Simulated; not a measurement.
# Rb3Se2O8H, r2SCAN: a self-consistent calculation at fixed positions

Program: an electronic-structure code (development build), plane waves with its own PAW datasets. The cell is a known structure type with other elements put in, then strained and with its atoms displaced. It was generated, and needn't be a real material.

## Input

Lengths are in Å, energies in eV and positions fractional. Keys for the starting density, mixing and convergence are left out.

```yaml
crystal:
  lattice:
    - [5.011527, 3.02883, -0.079813]
    - [5.163856, -3.288743, 0.045026]
    - [3.039137, 0.075717, -8.093152]
  atoms:
    - { symbol: Rb, position: [0.984488, 0.018045, 0.994637] }
    - { symbol: Rb, position: [0.182184, 0.219605, 0.403522] }
    - { symbol: Rb, position: [0.803381, 0.817597, 0.609589] }
    - { symbol: Se, position: [0.42125, 0.438266, 0.763367] }
    - { symbol: Se, position: [0.572163, 0.573176, 0.243176] }
    - { symbol: O, position: [0.686717, 0.277344, 0.314567] }
    - { symbol: O, position: [0.724424, 0.294621, 0.691769] }
    - { symbol: O, position: [0.294288, 0.715973, 0.701014] }
    - { symbol: O, position: [0.277668, 0.690326, 0.306671] }
    - { symbol: O, position: [0.39432, 0.397738, 0.970823] }
    - { symbol: O, position: [0.610293, 0.638428, 0.008767] }
    - { symbol: O, position: [0.283155, 0.291354, 0.727459] }
    - { symbol: O, position: [0.693125, 0.714752, 0.266788] }
    - { symbol: H, position: [0.491884, 0.492969, 0.006526] }
kpoints:
  mp_grid: { grid: [4, 4, 3], shift: [0.5, 0.5, 0.5] }
magnetization:
  spin_polarized: false
scf:
  occupations: { method: fermi_dirac }
  lower_state_search: "off"
hamiltonian:
  pseudopotentials: { kind: paw }
  xc: r2scan
basis:
  ecutwfc: 500
```

## Result

- Free energy: -25350.2076 eV per cell, -1810.7291 eV per atom (its zero depends on the PAW datasets)
- Energy extrapolated to zero smearing: -25350.2076 eV per cell
- Valence electrons: 108
- k-points at the start of the run: 24
- Spin: not polarised

Electrons near each atom are the smooth valence density's integral over a sphere (radii in Å: Rb 1.40, Se 1.40, O 0.95, H 0.66). The spheres may overlap, only waves up to 11 Å⁻¹ are summed, and the values aren't ionic charges.

| Atom | Electrons |
|---|---|
| Rb 1 | 7.44 |
| Rb 2 | 7.45 |
| Rb 3 | 7.45 |
| Se 4 | 19.10 |
| Se 5 | 19.42 |
| O 6 | 5.81 |
| O 7 | 5.88 |
| O 8 | 5.97 |
| O 9 | 6.00 |
| O 10 | 5.88 |
| O 11 | 5.64 |
| O 12 | 5.88 |
| O 13 | 6.22 |
| H 14 | 0.82 |

Long-wave Fourier components of the smooth valence density, as its integral over the cell times exp(-iG·r), in electrons:

| h k l | d, Å | Re | Im |
|---|---|---|---|
| 0 0 1 | 8.078 | 0.08 | 1.62 |
| 0 1 0 | 5.407 | -31.2 | 0.36 |
| 1 0 0 | 5.115 | -30.2 | 0.07 |
| 1 1 1 | 4.933 | -17.9 | -0.14 |
| 0 1 1 | 4.892 | 10.2 | 1.86 |
| 1 0 1 | 4.837 | 9.80 | 1.59 |
| 1 1 0 | 4.750 | 27.1 | 0.98 |
| 0 1 -1 | 4.178 | -18.7 | 1.30 |
| 0 0 2 | 4.039 | -30.7 | 2.69 |
| 1 0 -1 | 3.942 | -20.5 | -0.77 |
| 1 1 2 | 3.820 | -15.3 | 1.16 |
| 1 0 2 | 3.583 | 34.7 | -0.40 |
| 1 1 -1 | 3.576 | 33.3 | -1.46 |
| 0 1 2 | 3.535 | 34.6 | -4.75 |

This state isn't known to be the ground state.
